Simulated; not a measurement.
# ReO3, r2SCAN: a self-consistent calculation at fixed positions

Program: an electronic-structure code (development build), plane waves with its own PAW datasets. The cell matches entry 1537890 of the Crystallography Open Database, at 0.999 times its volume per atom.

## Input

Lengths are in Å, energies in eV and positions fractional. Keys for the starting density, mixing and convergence are left out.

```yaml
crystal:
  lattice:
    - [3.7465952, 0.0, 0.0]
    - [0.0, 3.7465952, 0.0]
    - [0.0, 0.0, 3.7465952]
  atoms:
    - { symbol: Re, position: [0.0, 0.0, 0.0] }
    - { symbol: O, position: [0.5, 0.0, 0.0] }
    - { symbol: O, position: [0.0, 0.5, 0.0] }
    - { symbol: O, position: [0.0, 0.0, 0.5] }
kpoints:
  mp_grid: { grid: [5, 5, 5], shift: [0.0, 0.0, 0.0] }
magnetization:
  spin_polarized: false
scf:
  occupations: { method: cold, width: 0.0527 }
  lower_state_search: "off"
hamiltonian:
  pseudopotentials: { kind: paw }
  xc: r2scan
basis:
  ecutwfc: 500
```

## Result

- Free energy: -12585.6826 eV per cell, -3146.4206 eV per atom (its zero depends on the PAW datasets)
- Energy extrapolated to zero smearing: -12585.6830 eV per cell
- Valence electrons: 33
- k-points at the start of the run: 10
- Spin: not polarised

Electrons near each atom are the smooth valence density's integral over a sphere (radii in Å: Re 1.40, O 0.95). The spheres may overlap, only waves up to 11 Å⁻¹ are summed, and the values aren't ionic charges.

| Atom | Electrons |
|---|---|
| Re 1 | 14.96 |
| O 2 | 5.84 |
| O 3 | 5.84 |
| O 4 | 5.84 |

Long-wave Fourier components of the smooth valence density, as its integral over the cell times exp(-iG·r), in electrons:

| h k l | d, Å | Re | Im |
|---|---|---|---|
| 0 0 1 | 3.747 | 14.6 | 0.00 |
| 0 1 0 | 3.747 | 14.6 | 0.00 |
| 1 0 0 | 3.747 | 14.6 | 0.00 |
| 0 1 1 | 2.649 | 2.82 | 0.00 |
| 0 1 -1 | 2.649 | 2.82 | 0.00 |
| 1 0 1 | 2.649 | 2.82 | 0.00 |
| 1 0 -1 | 2.649 | 2.82 | 0.00 |
| 1 1 0 | 2.649 | 2.82 | 0.00 |
| 1 -1 0 | 2.649 | 2.82 | 0.00 |
| 1 1 1 | 2.163 | -4.81 | 0.00 |
| 1 1 -1 | 2.163 | -4.81 | 0.00 |
| 1 -1 1 | 2.163 | -4.81 | 0.00 |
| 1 -1 -1 | 2.163 | -4.81 | 0.00 |
| 0 0 2 | 1.873 | 12.3 | 0.00 |

This state isn't known to be the ground state.
